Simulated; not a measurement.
# O3C2, a composed functional: a self-consistent calculation at fixed positions

Program: an electronic-structure code (development build), plane waves with its own PAW datasets. The system is an isolated atom, molecule or cluster in a periodic box.

## Input

Lengths are in Å, energies in eV and positions fractional. Keys for the starting density, mixing and convergence are left out.

```yaml
crystal:
  lattice:
    - [12.651983, 0.0, 0.0]
    - [0.0, 13.620569, 0.0]
    - [0.0, 0.0, 11.077136]
  atoms:
    - { symbol: O, position: [0.504697115, 0.494451445, 0.498304302] }
    - { symbol: C, position: [0.434426984, 0.41783025, 0.461325286] }
    - { symbol: O, position: [0.380186563, 0.353150738, 0.434238033] }
    - { symbol: C, position: [0.559993783, 0.581897507, 0.541781616] }
    - { symbol: O, position: [0.619813437, 0.646849262, 0.565761967] }
kpoints:
  mp_grid: { grid: [1, 1, 1], shift: [0, 0, 0] }
magnetization:
  spin_polarized: false
scf:
  occupations: { method: fermi_dirac, width: 0.0167 }
hamiltonian:
  pseudopotentials: { kind: paw }
  xc: { preset: r2scan0, exx: 0.187 }
basis:
  ecutwfc: 500
```

## Result

- Free energy: -2198.1009 eV per cell, -439.6202 eV per atom (its zero depends on the PAW datasets)
- Valence electrons: 26
- k-points at the start of the run: 1
- Spin: not polarised

Electrons near each atom are the smooth valence density's integral over a sphere (radii in Å: O 0.95, C 1.06). The spheres may overlap, only waves up to 11 Å⁻¹ are summed, and the values aren't ionic charges.

| Atom | Electrons |
|---|---|
| O 1 | 5.85 |
| C 2 | 5.03 |
| O 3 | 5.98 |
| C 4 | 4.79 |
| O 5 | 5.90 |

Long-wave Fourier components of the smooth valence density, as its integral over the cell times exp(-iG·r), in electrons:

| h k l | d, Å | Re | Im |
|---|---|---|---|
| 0 1 0 | 13.621 | -19.7 | -0.18 |
| 1 0 0 | 12.652 | -21.5 | 0.10 |
| 0 0 1 | 11.077 | -23.9 | 0.02 |
| 1 1 0 | 9.270 | 9.03 | 0.05 |
| 1 -1 0 | 9.270 | 24.6 | -0.27 |
| 0 1 1 | 8.594 | 13.6 | 0.18 |
| 0 1 -1 | 8.594 | 22.9 | 0.20 |
| 1 0 1 | 8.334 | 16.0 | -0.12 |
| 1 0 -1 | 8.334 | 23.8 | -0.06 |
| 1 1 1 | 7.109 | -2.74 | -0.06 |
| 1 1 -1 | 7.109 | -14.6 | -0.08 |
| 1 -1 1 | 7.109 | -23.6 | 0.28 |
| 1 -1 -1 | 7.109 | -21.6 | 0.25 |
| 0 2 0 | 6.810 | 6.03 | 0.37 |

This state isn't known to be the ground state.
